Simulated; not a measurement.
# Li2Ca2Eu2, PBE +U: a self-consistent calculation at fixed positions

Program: an electronic-structure code (development build), plane waves with its own PAW datasets. The cell is a known structure type with other elements put in, at an estimated volume. It was generated, and needn't be a real material.

## Input

Lengths are in Å, energies in eV and positions fractional. Keys for the starting density, mixing and convergence are left out.

```yaml
crystal:
  lattice:
    - [0.0, 10.94922012, 0.0]
    - [5.47461006, 0.0, 0.0]
    - [2.73730553, 2.73730553, -5.76239066]
  atoms:
    - { symbol: Li, position: [0.0, 0.0, 0.0] }
    - { symbol: Li, position: [0.5, 0.0, 0.0] }
    - { symbol: Ca, position: [0.125, 0.75, 0.5] }
    - { symbol: Ca, position: [0.625, 0.75, 0.5] }
    - { symbol: Eu, position: [0.25, 0.5, 0.0], spin: 7.0 }
    - { symbol: Eu, position: [0.75, 0.5, 0.0], spin: -7.0 }
kpoints:
  mp_grid: { grid: [2, 4, 3], shift: [0.0, 0.5, 0.5] }
magnetization:
  spin_polarized: true
scf:
  occupations: { method: fermi_dirac }
hamiltonian:
  pseudopotentials: { kind: paw }
  xc: pbe
  hubbard:
    projectors: all-electron-ortho-atomic
    sites: [{ species: Eu, l: f, u_eff: 4.29 }]
basis:
  ecutwfc: 420
```

## Result

- Free energy: -21573.0562 eV per cell, -3595.5094 eV per atom (its zero depends on the PAW datasets)
- Energy extrapolated to zero smearing: -21572.9423 eV per cell
- Valence electrons: 60
- k-points at the start of the run: 12
- Spin: collinear
- Total spin moment of the cell: about 0.0 μB

Electrons near each atom are the smooth valence density's integral over a sphere (radii in Å: Li 1.40, Ca 1.40, Eu 1.40). The spheres may overlap, only waves up to 11 Å⁻¹ are summed, and the values aren't ionic charges. The spin moments are the program's own, from other spheres that don't overlap.

| Atom | Electrons | Spin moment, μB |
|---|---|---|
| Li 1 | 2.33 | 0.01 |
| Li 2 | 2.33 | -0.01 |
| Ca 3 | 8.25 | 0.04 |
| Ca 4 | 8.25 | -0.04 |
| Eu 5 | 14.74 | 7.12 |
| Eu 6 | 14.74 | -7.12 |

Long-wave Fourier components of the smooth valence density, as its integral over the cell times exp(-iG·r), in electrons:

| h k l | d, Å | Re | Im |
|---|---|---|---|
| 0 0 1 | 5.762 | 16.9 | 0.01 |
| 2 0 1 | 4.945 | -21.7 | 14.9 |
| 0 1 0 | 4.945 | -21.7 | 14.9 |
| 0 1 1 | 4.945 | -21.7 | -14.9 |
| 2 0 0 | 4.945 | -21.7 | -14.9 |
| 2 1 1 | 3.871 | 14.0 | 0.00 |
| 2 -1 0 | 3.871 | 14.0 | 0.00 |
| 2 1 2 | 3.213 | 35.9 | 0.00 |
| 2 -1 1 | 3.213 | 35.9 | 0.00 |
| 2 -1 -1 | 3.213 | 35.9 | 0.01 |
| 2 1 0 | 3.213 | 35.9 | 0.00 |
| 2 0 2 | 3.145 | -16.8 | -11.2 |
| 0 1 2 | 3.145 | -16.8 | 11.2 |
| 0 1 -1 | 3.145 | -16.8 | -11.2 |

This state isn't known to be the ground state.
